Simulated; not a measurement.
# Tm2Ga6Si, PBE: a self-consistent calculation at fixed positions

Program: an electronic-structure code (development build), plane waves with its own PAW datasets. The cell is a crystal's, with a point defect. It was generated, and needn't be a real material.

## Input

Lengths are in Å, energies in eV and positions fractional. Keys for the starting density, mixing and convergence are left out.

```yaml
crystal:
  lattice:
    - [4.437533, 0.001494, -4.437383]
    - [0.00133, 4.43797, -0.000164]
    - [4.43521, 0.001166, 4.435061]
  atoms:
    - { symbol: Tm, position: [0.020603, 0.000962, 0.004806] }
    - { symbol: Tm, position: [0.495626, 0.986928, 0.489331] }
    - { symbol: Ga, position: [0.253245, 0.523742, 0.751508] }
    - { symbol: Ga, position: [0.739885, 0.504448, 0.25044] }
    - { symbol: Ga, position: [0.978831, 0.998265, 0.490038] }
    - { symbol: Ga, position: [0.503152, 0.998215, 0.987094] }
    - { symbol: Ga, position: [0.250108, 0.48707, 0.241095] }
    - { symbol: Ga, position: [0.737645, 0.481358, 0.753157] }
    - { symbol: Si, position: [0.489618, 0.434564, 0.046156] }
kpoints:
  mp_grid: { grid: [3, 4, 3], shift: [0.0, 0.5, 0.0] }
magnetization:
  spin_polarized: false
scf:
  occupations: { method: fermi_dirac }
  lower_state_search: "off"
hamiltonian:
  pseudopotentials: { kind: paw }
  xc: pbe
basis:
  ecutwfc: 420
```

## Result

- Free energy: -49154.6762 eV per cell, -5461.6307 eV per atom (its zero depends on the PAW datasets)
- Energy extrapolated to zero smearing: -49154.3237 eV per cell
- Valence electrons: 128
- k-points at the start of the run: 18
- Spin: not polarised

Electrons near each atom are the smooth valence density's integral over a sphere (radii in Å: Tm 1.40, Ga 1.40, Si 1.40). The spheres may overlap, only waves up to 11 Å⁻¹ are summed, and the values aren't ionic charges.

| Atom | Electrons |
|---|---|
| Tm 1 | 20.95 |
| Tm 2 | 21.01 |
| Ga 3 | 12.06 |
| Ga 4 | 12.36 |
| Ga 5 | 11.88 |
| Ga 6 | 12.59 |
| Ga 7 | 12.50 |
| Ga 8 | 12.05 |
| Si 9 | 4.84 |

Long-wave Fourier components of the smooth valence density, as its integral over the cell times exp(-iG·r), in electrons:

| h k l | d, Å | Re | Im |
|---|---|---|---|
| 1 0 0 | 6.276 | -5.21 | -1.71 |
| 0 0 1 | 6.272 | 3.90 | -2.65 |
| 0 1 0 | 4.438 | 14.2 | 0.53 |
| 1 0 1 | 4.436 | 13.8 | -4.35 |
| 1 0 -1 | 4.436 | 13.9 | -3.27 |
| 1 1 0 | 3.624 | 4.52 | -1.90 |
| 0 1 1 | 3.623 | -3.22 | -3.17 |
| 1 -1 0 | 3.623 | 1.48 | -0.34 |
| 0 1 -1 | 3.622 | -1.28 | -1.37 |
| 1 1 1 | 3.139 | 14.7 | 2.09 |
| 2 0 0 | 3.138 | 14.2 | -3.26 |
| 1 1 -1 | 3.138 | 14.6 | -3.33 |
| 1 -1 -1 | 3.137 | 14.8 | 0.55 |
| 1 -1 1 | 3.137 | 14.8 | -8.02 |

This state isn't known to be the ground state.
